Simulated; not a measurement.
# MgAuNBe2, PBE: a self-consistent calculation at fixed positions

Program: an electronic-structure code (development build), plane waves with its own PAW datasets. The cell is a crystal's, with a point defect. It was generated, and needn't be a real material.

## Input

Lengths are in Å, energies in eV and positions fractional. Keys for the starting density, mixing and convergence are left out.

```yaml
crystal:
  lattice:
    - [1.704891, 2.845187, 0.060769]
    - [-1.541346, 2.750764, 0.02654]
    - [0.058929, 0.086785, 5.499893]
  atoms:
    - { symbol: Mg, position: [0.99968, 0.009419, 0.001267] }
    - { symbol: Au, position: [0.340937, 0.327276, 0.279102] }
    - { symbol: "N", position: [0.659047, 0.665762, 0.724322] }
    - { symbol: Be, position: [0.336446, 0.337471, 0.618846] }
    - { symbol: Be, position: [0.661934, 0.67043, 0.384357] }
kpoints:
  mp_grid: { grid: [6, 7, 4], shift: [0.0, 0.0, 0.0] }
magnetization:
  spin_polarized: false
scf:
  occupations: { method: fermi_dirac }
  lower_state_search: "off"
hamiltonian:
  pseudopotentials: { kind: paw }
  xc: pbe
basis:
  ecutwfc: 420
```

## Result

- Free energy: -15639.4988 eV per cell, -3127.8998 eV per atom (its zero depends on the PAW datasets)
- Energy extrapolated to zero smearing: -15639.4768 eV per cell
- Valence electrons: 38
- k-points at the start of the run: 86
- Spin: not polarised

Electrons near each atom are the smooth valence density's integral over a sphere (radii in Å: Mg 1.40, Au 1.40, N 1.02, Be 1.31). The spheres may overlap, only waves up to 11 Å⁻¹ are summed, and the values aren't ionic charges.

| Atom | Electrons |
|---|---|
| Mg 1 | 9.62 |
| Au 2 | 18.90 |
| N 3 | 4.82 |
| Be 4 | 3.38 |
| Be 5 | 4.53 |

Long-wave Fourier components of the smooth valence density, as its integral over the cell times exp(-iG·r), in electrons:

| h k l | d, Å | Re | Im |
|---|---|---|---|
| 0 0 1 | 5.497 | 2.96 | -11.6 |
| 1 0 0 | 2.877 | -1.52 | -6.54 |
| 1 1 0 | 2.793 | -0.46 | 6.15 |
| 0 0 2 | 2.748 | -6.09 | 2.84 |
| 0 1 0 | 2.736 | -0.26 | -7.04 |
| 1 0 1 | 2.585 | -2.13 | 4.87 |
| 1 1 1 | 2.522 | 18.4 | 1.84 |
| 1 0 -1 | 2.515 | 18.1 | -2.44 |
| 1 1 -1 | 2.460 | -2.47 | -4.80 |
| 0 1 -1 | 2.451 | 17.9 | -2.10 |
| 0 1 1 | 2.448 | -2.50 | 3.64 |
| 1 0 2 | 2.021 | 13.0 | 2.67 |
| 1 1 2 | 1.990 | 7.12 | -5.25 |
| 1 0 -2 | 1.955 | 7.56 | 4.78 |

This state isn't known to be the ground state.
